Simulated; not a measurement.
# P4Si2Mg2, a composed functional: a self-consistent calculation at fixed positions

Program: an electronic-structure code (development build), plane waves with its own PAW datasets. The cell is strained, with displaced atoms. It was generated, and needn't be a real material.

## Input

Lengths are in Å, energies in eV and positions fractional. Keys for the starting density, mixing and convergence are left out.

```yaml
crystal:
  lattice:
    - [0.007492, 5.71874, -0.013058]
    - [5.687676, 0.007492, -0.023587]
    - [2.86837, 2.874624, -5.009464]
  atoms:
    - { symbol: P, position: [0.66903, 0.128114, 0.238553] }
    - { symbol: P, position: [0.87855, 0.914464, 0.747587] }
    - { symbol: P, position: [0.115348, 0.63354, 0.240039] }
    - { symbol: P, position: [0.379891, 0.330873, 0.74499] }
    - { symbol: Si, position: [0.025231, 0.987856, 0.00727] }
    - { symbol: Si, position: [0.764971, 0.253368, 0.498679] }
    - { symbol: Mg, position: [0.289522, 0.777498, 0.466663] }
    - { symbol: Mg, position: [0.478402, 0.505892, 0.001956] }
kpoints:
  mp_grid: { grid: [4, 4, 4], shift: [0.0, 0.0, 0.0] }
magnetization:
  spin_polarized: false
scf:
  occupations: { method: methfessel_paxton, width: 0.1337 }
  lower_state_search: "off"
hamiltonian:
  pseudopotentials: { kind: paw }
  xc: { exchange: r2scan, correlation: pbesol }
basis:
  ecutwfc: 500
```

## Result

- Free energy: -8190.5192 eV per cell, -1023.8149 eV per atom (its zero depends on the PAW datasets)
- Energy extrapolated to zero smearing: -8190.5192 eV per cell
- Valence electrons: 48
- k-points at the start of the run: 36
- Spin: not polarised

Electrons near each atom are the smooth valence density's integral over a sphere (radii in Å: P 1.39, Si 1.40, Mg 1.40). The spheres may overlap, only waves up to 11 Å⁻¹ are summed, and the values aren't ionic charges.

| Atom | Electrons |
|---|---|
| P 1 | 4.75 |
| P 2 | 4.75 |
| P 3 | 4.95 |
| P 4 | 4.87 |
| Si 5 | 3.75 |
| Si 6 | 3.63 |
| Mg 7 | 9.14 |
| Mg 8 | 9.15 |

Long-wave Fourier components of the smooth valence density, as its integral over the cell times exp(-iG·r), in electrons:

| h k l | d, Å | Re | Im |
|---|---|---|---|
| 0 0 1 | 4.991 | 0.50 | -1.92 |
| 1 0 1 | 4.972 | -5.14 | 3.74 |
| 0 1 1 | 4.959 | -4.34 | -4.32 |
| 1 0 0 | 4.952 | -6.97 | -6.56 |
| 0 1 0 | 4.924 | -3.27 | 5.26 |
| 1 1 1 | 4.038 | 0.28 | 1.77 |
| 1 -1 0 | 4.027 | -0.24 | 1.86 |
| 1 1 2 | 3.153 | 16.9 | -7.95 |
| 1 -1 -1 | 3.138 | 15.5 | -9.03 |
| 1 -1 1 | 3.130 | 16.6 | 9.76 |
| 1 1 0 | 3.125 | 16.6 | 5.53 |
| 0 1 2 | 2.882 | -8.57 | 6.94 |
| 1 0 2 | 2.882 | -5.33 | -7.48 |
| 1 0 -1 | 2.870 | -3.36 | 4.82 |

This state isn't known to be the ground state.
